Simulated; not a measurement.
# Cs2YCl6Na, PBE: a self-consistent calculation at fixed positions

Program: an electronic-structure code (development build), plane waves with its own PAW datasets. The cell is strained, with displaced atoms. It was generated, and needn't be a real material.

## Input

Lengths are in Å, energies in eV and positions fractional. Keys for the starting density, mixing and convergence are left out.

```yaml
crystal:
  lattice:
    - [-0.001169, 5.266824, 5.492108]
    - [5.167236, -0.026367, 5.517306]
    - [5.146286, 5.271072, -0.005417]
  atoms:
    - { symbol: Cs, position: [0.307811, 0.256426, 0.237071] }
    - { symbol: Cs, position: [0.70392, 0.758532, 0.75868] }
    - { symbol: "Y", position: [0.989356, 0.024778, 0.013606] }
    - { symbol: Cl, position: [0.7926, 0.194016, 0.285504] }
    - { symbol: Cl, position: [0.267573, 0.748367, 0.233781] }
    - { symbol: Cl, position: [0.260464, 0.746609, 0.756899] }
    - { symbol: Cl, position: [0.761573, 0.266198, 0.769994] }
    - { symbol: Cl, position: [0.233112, 0.254724, 0.747869] }
    - { symbol: Cl, position: [0.757422, 0.730984, 0.25645] }
    - { symbol: Na, position: [0.505247, 0.500623, 0.454711] }
kpoints:
  mp_grid: { grid: [3, 3, 3], shift: [0.0, 0.0, 0.5] }
magnetization:
  spin_polarized: false
scf:
  occupations: { method: fermi_dirac, width: 0.0139 }
  lower_state_search: "off"
hamiltonian:
  pseudopotentials: { kind: paw }
  xc: pbe
basis:
  ecutwfc: 420
```

## Result

- Free energy: -23174.0825 eV per cell, -2317.4082 eV per atom (its zero depends on the PAW datasets)
- Energy extrapolated to zero smearing: -23174.0825 eV per cell
- Valence electrons: 80
- k-points at the start of the run: 14
- Spin: not polarised

Electrons near each atom are the smooth valence density's integral over a sphere (radii in Å: Cs 1.40, Y 1.40, Cl 1.28, Na 1.40). The spheres may overlap, only waves up to 11 Å⁻¹ are summed, and the values aren't ionic charges.

| Atom | Electrons |
|---|---|
| Cs 1 | 6.69 |
| Cs 2 | 6.69 |
| Y 3 | 8.98 |
| Cl 4 | 6.36 |
| Cl 5 | 6.28 |
| Cl 6 | 6.23 |
| Cl 7 | 6.27 |
| Cl 8 | 6.25 |
| Cl 9 | 6.22 |
| Na 10 | 8.39 |

Long-wave Fourier components of the smooth valence density, as its integral over the cell times exp(-iG·r), in electrons:

| h k l | d, Å | Re | Im |
|---|---|---|---|
| 0 1 0 | 6.159 | 0.96 | -0.77 |
| 0 0 1 | 6.126 | 1.79 | -2.78 |
| 1 0 0 | 6.121 | -1.75 | 0.75 |
| 1 1 1 | 6.119 | 5.87 | -3.79 |
| 1 1 0 | 5.507 | 15.9 | -2.30 |
| 1 0 1 | 5.282 | 14.8 | 0.16 |
| 0 1 1 | 5.157 | 14.6 | -0.26 |
| 0 1 -1 | 3.823 | 12.2 | -0.52 |
| 2 1 1 | 3.801 | 11.5 | -1.13 |
| 1 2 1 | 3.771 | 12.1 | -4.83 |
| 1 0 -1 | 3.757 | 11.9 | -2.49 |
| 1 -1 0 | 3.698 | 13.1 | 4.64 |
| 1 1 2 | 3.682 | 12.3 | 5.54 |
| 1 2 0 | 3.297 | 2.58 | -0.87 |

This state isn't known to be the ground state.
